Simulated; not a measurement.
# Pb2Cs2F6, PBE: a self-consistent calculation at fixed positions

Program: an electronic-structure code (development build), plane waves with its own PAW datasets. The cell is a known structure type with other elements put in, then strained and with its atoms displaced. It was generated, and needn't be a real material.

## Input

Lengths are in Å, energies in eV and positions fractional. Keys for the starting density, mixing and convergence are left out.

```yaml
crystal:
  lattice:
    - [4.666718, -0.064628, 0.039204]
    - [-0.174422, 12.806027, -0.064847]
    - [-0.133331, -0.01949, 4.197483]
  atoms:
    - { symbol: Pb, position: [0.050294, 0.018865, 0.484928] }
    - { symbol: Pb, position: [0.010124, 0.480779, 0.469203] }
    - { symbol: Cs, position: [0.372649, 0.238112, 0.502374] }
    - { symbol: Cs, position: [0.619078, 0.74922, 0.537098] }
    - { symbol: F, position: [0.986018, 0.126253, 0.044107] }
    - { symbol: F, position: [0.036335, 0.669643, 0.977904] }
    - { symbol: F, position: [0.024922, 0.847598, 0.012315] }
    - { symbol: F, position: [0.929465, 0.361802, 0.049945] }
    - { symbol: F, position: [0.425989, 0.009363, 0.487412] }
    - { symbol: F, position: [0.467994, 0.486079, 0.513447] }
kpoints:
  mp_grid: { grid: [4, 2, 4], shift: [0.5, 0.5, 0.5] }
magnetization:
  spin_polarized: false
scf:
  occupations: { method: fermi_dirac }
  lower_state_search: "off"
hamiltonian:
  pseudopotentials: { kind: paw }
  xc: pbe
basis:
  ecutwfc: 420
```

## Result

- Free energy: -40007.4774 eV per cell, -4000.7477 eV per atom (its zero depends on the PAW datasets)
- Energy extrapolated to zero smearing: -40007.4773 eV per cell
- Valence electrons: 88
- k-points at the start of the run: 16
- Spin: not polarised

Electrons near each atom are the smooth valence density's integral over a sphere (radii in Å: Pb 1.40, Cs 1.40, F 0.96). The spheres may overlap, only waves up to 11 Å⁻¹ are summed, and the values aren't ionic charges.

| Atom | Electrons |
|---|---|
| Pb 1 | 12.47 |
| Pb 2 | 11.82 |
| Cs 3 | 6.70 |
| Cs 4 | 6.69 |
| F 5 | 6.66 |
| F 6 | 6.60 |
| F 7 | 6.60 |
| F 8 | 6.64 |
| F 9 | 6.88 |
| F 10 | 6.70 |

Long-wave Fourier components of the smooth valence density, as the integral over the cell of the density times exp(-iG·r), in electrons:

| h k l | d, Å | Re | Im |
|---|---|---|---|
| 0 1 0 | 12.802 | 1.64 | -2.46 |
| 0 2 0 | 6.401 | 15.4 | -0.11 |
| 1 0 0 | 4.664 | 25.3 | -7.15 |
| 1 -1 0 | 4.422 | 4.66 | -5.47 |
| 1 1 0 | 4.344 | -1.90 | -5.37 |
| 0 3 0 | 4.267 | 0.22 | -16.1 |
| 0 0 1 | 4.198 | -16.5 | -4.77 |
| 0 1 -1 | 4.001 | 4.84 | 5.74 |
| 0 1 1 | 3.978 | -3.89 | 4.20 |
| 1 -2 0 | 3.820 | 9.35 | -6.45 |
| 1 2 0 | 3.721 | 2.19 | -6.05 |
| 0 2 -1 | 3.527 | -28.1 | 3.97 |
| 0 2 1 | 3.495 | -25.1 | -2.37 |
| 0 4 0 | 3.200 | 13.4 | 1.58 |

This state isn't known to be the ground state.
